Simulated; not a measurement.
# Mn2V4O8, PBE +U: a self-consistent calculation at fixed positions

Program: an electronic-structure code (development build), plane waves with its own PAW datasets. The cell matches entry 9014940 of the Crystallography Open Database, at 1.005 times its volume per atom.

## Input

Lengths are in Å, energies in eV and positions fractional. Keys for the starting density, mixing and convergence are left out.

```yaml
crystal:
  lattice:
    - [0.0, 4.26668599, 4.26668599]
    - [4.26668599, 0.0, 4.26668599]
    - [4.26668599, 4.26668599, 0.0]
  atoms:
    - { symbol: Mn, position: [0.0, 0.0, 0.0], spin: 4.5 }
    - { symbol: Mn, position: [0.25, 0.25, 0.25], spin: 4.5 }
    - { symbol: V, position: [0.625, 0.625, 0.625], spin: 2.0 }
    - { symbol: V, position: [0.125, 0.625, 0.625], spin: -2.0 }
    - { symbol: V, position: [0.625, 0.625, 0.125], spin: -2.0 }
    - { symbol: V, position: [0.625, 0.125, 0.625], spin: -2.0 }
    - { symbol: O, position: [0.3883, 0.3883, 0.3883] }
    - { symbol: O, position: [0.4149, 0.8617, 0.8617] }
    - { symbol: O, position: [0.3883, 0.3883, 0.8351] }
    - { symbol: O, position: [0.8617, 0.4149, 0.8617] }
    - { symbol: O, position: [0.8351, 0.3883, 0.3883] }
    - { symbol: O, position: [0.8617, 0.8617, 0.8617] }
    - { symbol: O, position: [0.3883, 0.8351, 0.3883] }
    - { symbol: O, position: [0.8617, 0.8617, 0.4149] }
kpoints:
  mp_grid: { grid: [4, 4, 4], shift: [0.0, 0.0, 0.0] }
magnetization:
  spin_polarized: true
scf:
  occupations: { method: tetrahedron }
hamiltonian:
  pseudopotentials: { kind: paw }
  xc: pbe
  hubbard:
    projectors: all-electron-ortho-atomic
    sites:
      - { species: Mn, l: d, u_eff: 6.15 }
      - { species: V, l: d, u_eff: 1.4 }
total_charge: -1
basis:
  ecutwfc: 420
```

## Result

- Free energy: -23976.7052 eV per cell, -1712.6218 eV per atom (its zero depends on the PAW datasets)
- Valence electrons: 131
- k-points at the start of the run: 36 (the crystal's symmetry wasn't imposed)
- Spin: collinear
- Total spin moment of the cell: about 5.0 μB

Electrons near each atom are the smooth valence density's integral over a sphere (radii in Å: Mn 1.40, V 1.40, O 0.95). The spheres may overlap, only waves up to 11 Å⁻¹ are summed, and the values aren't ionic charges. The spin moments are the program's own, from other spheres that don't overlap.

| Atom | Electrons | Spin moment, μB |
|---|---|---|
| Mn 1 | 14.37 | 4.05 |
| Mn 2 | 14.37 | 4.05 |
| V 3 | 12.85 | 1.46 |
| V 4 | 12.90 | -1.69 |
| V 5 | 12.90 | -1.67 |
| V 6 | 12.90 | -1.68 |
| O 7 | 5.80 | 0.01 |
| O 8 | 5.80 | 0.01 |
| O 9 | 5.80 | 0.01 |
| O 10 | 5.80 | 0.01 |
| O 11 | 5.80 | 0.01 |
| O 12 | 5.80 | 0.01 |
| O 13 | 5.80 | 0.01 |
| O 14 | 5.80 | 0.01 |

Long-wave Fourier components of the smooth valence density, as its integral over the cell times exp(-iG·r), in electrons:

| h k l | d, Å | Re | Im |
|---|---|---|---|
| 0 0 1 | 4.927 | -6.28 | 6.28 |
| 0 1 0 | 4.927 | -6.30 | 6.30 |
| 1 0 0 | 4.927 | -6.27 | 6.27 |
| 1 1 1 | 4.927 | -6.34 | -6.34 |
| 1 0 1 | 4.267 | 0.00 | 0.05 |
| 1 1 0 | 4.267 | 0.00 | 0.03 |
| 0 1 -1 | 3.017 | 21.6 | 0.00 |
| 1 0 -1 | 3.017 | 21.6 | 0.00 |
| 1 1 2 | 3.017 | 21.8 | 0.00 |
| 1 2 1 | 3.017 | 21.7 | 0.00 |
| 1 -1 0 | 3.017 | 21.7 | 0.00 |
| 2 1 1 | 3.017 | 21.7 | 0.00 |
| 0 1 2 | 2.573 | 18.8 | 18.8 |
| 0 2 1 | 2.573 | 18.9 | 18.9 |

A later search on this cell and these settings reached a state 1.1 meV per atom lower, so the state above isn't the ground state.
